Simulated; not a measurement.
# Ba2H2Br2, r2SCAN: a self-consistent calculation at fixed positions

Program: an electronic-structure code (development build), plane waves with its own PAW datasets. The cell matches entry 9009158 of the Crystallography Open Database, at 0.964 times its volume per atom.

## Input

Lengths are in Å, energies in eV and positions fractional. Keys for the starting density, mixing and convergence are left out.

```yaml
crystal:
  lattice:
    - [4.5091168, 0.0, 0.0]
    - [0.0, 4.5091168, 0.0]
    - [0.0, 0.0, 7.33867651]
  atoms:
    - { symbol: Ba, position: [0.0, 0.5, 0.175] }
    - { symbol: Ba, position: [0.5, 0.0, 0.825] }
    - { symbol: H, position: [0.0, 0.0, 0.0] }
    - { symbol: H, position: [0.5, 0.5, 0.0] }
    - { symbol: Br, position: [0.0, 0.5, 0.67] }
    - { symbol: Br, position: [0.5, 0.0, 0.33] }
kpoints:
  mp_grid: { grid: [4, 4, 3], shift: [0.0, 0.0, 0.0] }
magnetization:
  spin_polarized: false
scf:
  occupations: { method: fermi_dirac }
  lower_state_search: "off"
hamiltonian:
  pseudopotentials: { kind: paw }
  xc: r2scan
basis:
  ecutwfc: 500
```

## Result

- Free energy: -17556.4410 eV per cell, -2926.0735 eV per atom (its zero depends on the PAW datasets)
- Energy extrapolated to zero smearing: -17556.4410 eV per cell
- Valence electrons: 36
- k-points at the start of the run: 12
- Spin: not polarised

Electrons near each atom are the smooth valence density's integral over a sphere (radii in Å: Ba 1.40, H 0.66, Br 1.40). The spheres may overlap, only waves up to 11 Å⁻¹ are summed, and the values aren't ionic charges.

| Atom | Electrons |
|---|---|
| Ba 1 | 7.34 |
| Ba 2 | 7.34 |
| H 3 | 0.67 |
| H 4 | 0.67 |
| Br 5 | 6.13 |
| Br 6 | 6.13 |

Long-wave Fourier components of the smooth valence density, as its integral over the cell times exp(-iG·r), in electrons:

| h k l | d, Å | Re | Im |
|---|---|---|---|
| 0 0 1 | 7.339 | 3.46 | 0.00 |
| 0 1 1 | 3.842 | 0.00 | 1.48 |
| 0 1 -1 | 3.842 | 0.00 | -1.48 |
| 1 0 1 | 3.842 | 0.00 | -1.48 |
| 1 0 -1 | 3.842 | 0.00 | 1.48 |
| 0 0 2 | 3.669 | -7.81 | 0.00 |
| 1 1 0 | 3.188 | -12.3 | 0.00 |
| 1 -1 0 | 3.188 | -12.3 | 0.00 |
| 1 1 1 | 2.924 | 1.35 | 0.00 |
| 1 1 -1 | 2.924 | 1.35 | 0.00 |
| 1 -1 1 | 2.924 | 1.35 | 0.00 |
| 1 -1 -1 | 2.924 | 1.35 | 0.00 |
| 0 1 2 | 2.846 | 0.00 | 9.41 |
| 0 1 -2 | 2.846 | 0.00 | -9.41 |

This state isn't known to be the ground state.
